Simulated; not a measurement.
# Cu2CaS2, r2SCAN50: a self-consistent calculation at fixed positions

Program: an electronic-structure code (development build), plane waves with its own PAW datasets. The cell is strained, with displaced atoms. It was generated, and needn't be a real material.

## Input

Lengths are in Å, energies in eV and positions fractional. Keys for the starting density, mixing and convergence are left out.

```yaml
crystal:
  lattice:
    - [1.986388, 3.443505, 0.035353]
    - [-1.90266, 3.395165, 0.013248]
    - [0.036596, 0.046456, 6.637095]
  atoms:
    - { symbol: Cu, position: [0.343664, 0.34615, 0.349855], spin: 1.0 }
    - { symbol: Cu, position: [0.689177, 0.670457, 0.646461], spin: 1.0 }
    - { symbol: Ca, position: [0.065933, 0.996647, 0.992041], spin: 0.0 }
    - { symbol: S, position: [0.382372, 0.296156, 0.693902], spin: 0.0 }
    - { symbol: S, position: [0.710152, 0.61485, 0.258573], spin: 0.0 }
kpoints:
  mp_grid: { grid: [3, 3, 2], shift: [0, 0, 0] }
magnetization:
  spin_polarized: true
scf:
  occupations: { method: fermi_dirac }
hamiltonian:
  pseudopotentials: { kind: paw }
  xc: r2scan50
basis:
  ecutwfc: 500
```

## Result

The hybrid ran on the mesh above. Its free energy and density were then corrected to a 5×5×3 mesh, by adding the change that an r2SCAN run showed between the two meshes.

- Free energy: -16892.1916 eV per cell, -3378.4383 eV per atom (its zero depends on the PAW datasets)
- Valence electrons: 60
- k-points at the start of the run: 10
- Spin: collinear, with every site's spin moment under 0.01 μB

Electrons near each atom are the smooth valence density's integral over a sphere (radii in Å: Cu 1.40, Ca 1.40, S 1.32). The spheres may overlap, only waves up to 11 Å⁻¹ are summed, and the values aren't ionic charges.

| Atom | Electrons |
|---|---|
| Cu 1 | 18.83 |
| Cu 2 | 18.86 |
| Ca 3 | 8.39 |
| S 4 | 5.63 |
| S 5 | 5.56 |

Long-wave Fourier components of the smooth valence density, as its integral over the cell times exp(-iG·r), in electrons:

| h k l | d, Å | Re | Im |
|---|---|---|---|
| 0 0 1 | 6.636 | -14.9 | -0.15 |
| 1 1 0 | 3.418 | -12.8 | 0.07 |
| 1 0 0 | 3.416 | -11.9 | -0.02 |
| 0 1 0 | 3.345 | -13.3 | 0.03 |
| 0 0 2 | 3.318 | -8.45 | -1.32 |
| 1 0 1 | 3.058 | -2.34 | -1.56 |
| 1 1 1 | 3.056 | 30.1 | -6.79 |
| 1 1 -1 | 3.022 | -1.11 | -1.35 |
| 1 0 -1 | 3.017 | 30.2 | -4.09 |
| 0 1 -1 | 2.990 | 30.9 | -2.54 |
| 0 1 1 | 2.984 | -0.94 | 2.91 |
| 1 0 2 | 2.400 | 30.5 | -3.44 |
| 1 1 2 | 2.398 | -11.0 | 1.72 |
| 1 1 -2 | 2.365 | 29.0 | -6.65 |

This state isn't known to be the ground state.
